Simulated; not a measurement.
# NiO2F, a composed functional: a self-consistent calculation at fixed positions

Program: an electronic-structure code (development build), plane waves with its own PAW datasets. The cell is a known structure type with other elements put in, then strained and with its atoms displaced. It was generated, and needn't be a real material.

## Input

Lengths are in Å, energies in eV and positions fractional. Keys for the starting density, mixing and convergence are left out.

```yaml
crystal:
  lattice:
    - [2.956626, 0.032062, 0.021594]
    - [-1.450546, 2.574313, -0.017021]
    - [-1.435858, 0.836364, 4.55893]
  atoms:
    - { symbol: Ni, position: [0.986903, 0.981414, 0.998127], spin: 2.0 }
    - { symbol: O, position: [0.400411, 0.596455, 0.217714], spin: 0.0 }
    - { symbol: O, position: [0.603949, 0.403563, 0.783604], spin: 0.0 }
    - { symbol: F, position: [0.491404, 0.483453, 0.489563], spin: 0.0 }
kpoints:
  mp_grid: { grid: [7, 7, 4], shift: [0, 0, 0] }
magnetization:
  spin_polarized: true
scf:
  occupations: { method: fermi_dirac }
hamiltonian:
  pseudopotentials: { kind: paw }
  xc:
    exchange: pbe
    correlation: pbe
    exx: [{ coeff: 0.192, omega: 0.627 }, { coeff: 0.074 }]
basis:
  ecutwfc: 420
```

## Result

- Free energy: -7768.3570 eV per cell, -1942.0892 eV per atom (its zero depends on the PAW datasets)
- Energy extrapolated to zero smearing: -7768.3555 eV per cell
- Valence electrons: 37
- k-points at the start of the run: 99
- Spin: collinear
- Total spin moment of the cell: about 1.0 μB

Electrons near each atom are the smooth valence density's integral over a sphere (radii in Å: Ni 1.38, O 0.95, F 0.96). The spheres may overlap, only waves up to 11 Å⁻¹ are summed, and the values aren't ionic charges. The spin moments are the program's own, from other spheres that don't overlap.

| Atom | Electrons | Spin moment, μB |
|---|---|---|
| Ni 1 | 18.25 | 1.47 |
| O 2 | 6.20 | -0.08 |
| O 3 | 5.96 | -0.22 |
| F 4 | 7.46 | -0.03 |

Long-wave Fourier components of the smooth valence density, as its integral over the cell times exp(-iG·r), in electrons:

| h k l | d, Å | Re | Im |
|---|---|---|---|
| 0 0 1 | 4.571 | 11.8 | -0.18 |
| 1 0 0 | 2.551 | 1.45 | 0.86 |
| 0 1 0 | 2.547 | 1.28 | 0.93 |
| 1 -1 -1 | 2.494 | 1.10 | 0.04 |
| 0 1 1 | 2.419 | 19.3 | 2.30 |
| 1 0 -1 | 2.416 | 19.6 | 0.79 |
| 1 -1 0 | 2.397 | 18.8 | -0.70 |
| 0 0 2 | 2.286 | 9.47 | 0.83 |
| 1 0 1 | 2.078 | 10.0 | 1.57 |
| 0 1 -1 | 2.072 | 10.2 | 1.32 |
| 1 -1 -2 | 2.028 | 10.3 | -1.30 |
| 1 -1 1 | 1.879 | 11.8 | -0.33 |
| 0 1 2 | 1.878 | 11.7 | 0.50 |
| 1 0 -2 | 1.874 | 11.7 | 0.80 |

This state isn't known to be the ground state.
